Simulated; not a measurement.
# Sr4Cu12P10, a composed functional: a self-consistent calculation at fixed positions

Program: an electronic-structure code (development build), plane waves with its own PAW datasets. The cell is a slab in vacuum. It was generated, and needn't be a real material.

## Input

Lengths are in Å, energies in eV and positions fractional. Keys for the starting density, mixing and convergence are left out.

```yaml
crystal:
  lattice:
    - [11.614801, 0.0, 0.0]
    - [-0.430304, -3.91794, 0.0]
    - [0.0, 0.0, 19.25469]
  atoms:
    - { symbol: Sr, position: [0.295313, 0.667511, 0.011311], spin: 0.0 }
    - { symbol: Sr, position: [0.367529, 0.649667, 0.228567], spin: 0.0 }
    - { symbol: Sr, position: [0.714615, 0.29032, 0.082949], spin: 0.0 }
    - { symbol: Sr, position: [0.769295, 0.426135, 0.302762], spin: 0.0 }
    - { symbol: Cu, position: [0.940833, 0.442082, 0.176064], spin: 1.0 }
    - { symbol: Cu, position: [0.962303, 0.430419, 0.374782], spin: 1.0 }
    - { symbol: Cu, position: [0.901786, 0.941951, 0.055219], spin: 1.0 }
    - { symbol: Cu, position: [0.954769, 0.958183, 0.273266], spin: 1.0 }
    - { symbol: Cu, position: [0.133637, 0.598599, 0.140361], spin: 1.0 }
    - { symbol: Cu, position: [0.207007, 0.653635, 0.352016], spin: 1.0 }
    - { symbol: Cu, position: [0.08874, 0.080294, 0.028837], spin: 1.0 }
    - { symbol: Cu, position: [0.170087, 0.081866, 0.26795], spin: 1.0 }
    - { symbol: Cu, position: [0.531035, 0.704202, 0.098641], spin: 1.0 }
    - { symbol: Cu, position: [0.565402, 0.721718, 0.326792], spin: 1.0 }
    - { symbol: Cu, position: [0.564653, 0.202003, 0.205903], spin: 1.0 }
    - { symbol: Cu, position: [0.517331, 0.282113, 0.000169], spin: 1.0 }
    - { symbol: P, position: [0.989695, 0.471461, 0.053403], spin: 0.0 }
    - { symbol: P, position: [0.067472, 0.505371, 0.259932], spin: 0.0 }
    - { symbol: P, position: [0.810665, 0.862828, 0.170253], spin: 0.0 }
    - { symbol: P, position: [0.893564, 0.902759, 0.386874], spin: 0.0 }
    - { symbol: P, position: [0.227449, 0.162838, 0.133848], spin: 0.0 }
    - { symbol: P, position: [0.287881, 0.108721, 0.349335], spin: 0.0 }
    - { symbol: P, position: [0.659592, 0.808218, 0.187145], spin: 0.0 }
    - { symbol: P, position: [0.7061, 0.857954, 0.426728], spin: 0.0 }
    - { symbol: P, position: [0.421252, 0.185933, 0.110505], spin: 0.0 }
    - { symbol: P, position: [0.480108, 0.189594, 0.324791], spin: 0.0 }
kpoints:
  mp_grid: { grid: [2, 5, 1], shift: [0.5, 0.0, 0.0] }
magnetization:
  spin_polarized: true
scf:
  occupations: { method: fermi_dirac }
hamiltonian:
  pseudopotentials: { kind: paw }
  xc: { exchange: r2scan, correlation: pbe }
basis:
  ecutwfc: 500
```

## Result

- Free energy: -101376.9850 eV per cell, -3899.1148 eV per atom (its zero depends on the PAW datasets)
- Energy extrapolated to zero smearing: -101376.8457 eV per cell
- Valence electrons: 318
- k-points at the start of the run: 5
- Spin: collinear, with every site's spin moment under 0.01 μB

Electrons near each atom are the smooth valence density's integral over a sphere (radii in Å: Sr 1.40, Cu 1.40, P 1.39). The spheres may overlap, only waves up to 11 Å⁻¹ are summed, and the values aren't ionic charges.

| Atom | Electrons |
|---|---|
| Sr 1 | 8.09 |
| Sr 2 | 8.22 |
| Sr 3 | 8.30 |
| Sr 4 | 8.26 |
| Cu 5 | 18.95 |
| Cu 6 | 18.95 |
| Cu 7 | 18.99 |
| Cu 8 | 18.92 |
| Cu 9 | 19.05 |
| Cu 10 | 19.00 |
| Cu 11 | 18.84 |
| Cu 12 | 19.21 |
| Cu 13 | 18.89 |
| Cu 14 | 18.85 |
| Cu 15 | 19.03 |
| Cu 16 | 18.34 |
| P 17 | 5.10 |
| P 18 | 5.15 |
| P 19 | 5.48 |
| P 20 | 5.05 |
| P 21 | 4.90 |
| P 22 | 5.40 |
| P 23 | 5.84 |
| P 24 | 4.25 |
| P 25 | 4.88 |
| P 26 | 4.88 |

Long-wave Fourier components of the smooth valence density, as its integral over the cell times exp(-iG·r), in electrons:

| h k l | d, Å | Re | Im |
|---|---|---|---|
| 0 0 1 | 19.255 | 76.5 | -213 |
| 1 0 0 | 11.545 | 31.2 | -5.65 |
| 1 0 1 | 9.902 | -10.3 | -29.4 |
| 1 0 -1 | 9.902 | -3.77 | 25.4 |
| 0 0 2 | 9.627 | -35.0 | -26.0 |
| 1 0 2 | 7.394 | -1.32 | 7.90 |
| 1 0 -2 | 7.394 | -18.4 | -0.48 |
| 0 0 3 | 6.418 | 61.6 | -28.1 |
| 2 0 0 | 5.773 | 64.6 | -33.4 |
| 1 0 3 | 5.610 | 15.1 | -26.4 |
| 1 0 -3 | 5.610 | -3.71 | -4.25 |
| 2 0 1 | 5.529 | 10.9 | -46.4 |
| 2 0 -1 | 5.529 | 60.4 | 24.5 |
| 2 0 2 | 4.951 | -0.13 | -8.58 |

This state isn't known to be the ground state.
